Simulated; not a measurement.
# Mn4Hg4, PBE: a self-consistent calculation at fixed positions

Program: an electronic-structure code (development build), plane waves with its own PAW datasets. The cell is strained, with displaced atoms. It was generated, and needn't be a real material.

## Input

Lengths are in Å, energies in eV and positions fractional. Keys for the starting density, mixing and convergence are left out.

```yaml
crystal:
  lattice:
    - [3.291774, 0.003784, -3.290595]
    - [0.013832, 6.60541, 0.006265]
    - [3.29041, 0.010049, 3.289231]
  atoms:
    - { symbol: Mn, position: [0.001858, 0.248796, 0.497532] }
    - { symbol: Mn, position: [0.006053, 0.742003, 0.511425] }
    - { symbol: Mn, position: [0.485061, 0.262632, 0.998384] }
    - { symbol: Mn, position: [0.489419, 0.768657, 0.988889] }
    - { symbol: Hg, position: [0.996351, 0.011595, 0.994188] }
    - { symbol: Hg, position: [0.996512, 0.509902, 0.007881] }
    - { symbol: Hg, position: [0.500799, 0.004358, 0.488913] }
    - { symbol: Hg, position: [0.494019, 0.497647, 0.509414] }
kpoints:
  mp_grid: { grid: [4, 3, 4], shift: [0.0, 0.0, 0.0] }
magnetization:
  spin_polarized: false
scf:
  occupations: { method: fermi_dirac }
  lower_state_search: "off"
hamiltonian:
  pseudopotentials: { kind: paw }
  xc: pbe
basis:
  ecutwfc: 420
```

## Result

- Free energy: -70841.0934 eV per cell, -8855.1367 eV per atom (its zero depends on the PAW datasets)
- Energy extrapolated to zero smearing: -70840.7430 eV per cell
- Valence electrons: 140
- k-points at the start of the run: 26
- Spin: not polarised

Electrons near each atom are the smooth valence density's integral over a sphere (radii in Å: Mn 1.40, Hg 1.40). The spheres may overlap, only waves up to 11 Å⁻¹ are summed, and the values aren't ionic charges.

| Atom | Electrons |
|---|---|
| Mn 1 | 14.15 |
| Mn 2 | 14.13 |
| Mn 3 | 14.15 |
| Mn 4 | 14.13 |
| Hg 5 | 18.67 |
| Hg 6 | 18.67 |
| Hg 7 | 18.66 |
| Hg 8 | 18.67 |

Long-wave Fourier components of the smooth valence density, as its integral over the cell times exp(-iG·r), in electrons:

| h k l | d, Å | Re | Im |
|---|---|---|---|
| 0 1 0 | 6.605 | -0.09 | -1.02 |
| 1 0 0 | 4.654 | 0.08 | -2.48 |
| 0 0 1 | 4.652 | 0.04 | 1.36 |
| 0 1 1 | 3.811 | -0.71 | -0.15 |
| 1 1 0 | 3.808 | -0.99 | 1.12 |
| 1 -1 0 | 3.802 | -0.96 | 0.20 |
| 0 1 -1 | 3.796 | 2.63 | 1.02 |
| 0 2 0 | 3.303 | 10.1 | -0.94 |
| 1 0 1 | 3.291 | 10.0 | -0.47 |
| 1 0 -1 | 3.290 | 9.76 | 0.12 |
| 1 1 1 | 2.951 | -0.75 | 1.51 |
| 1 -1 -1 | 2.947 | 0.43 | -2.44 |
| 1 1 -1 | 2.943 | -0.25 | -3.68 |
| 1 -1 1 | 2.941 | 0.76 | 2.48 |

This state isn't known to be the ground state.
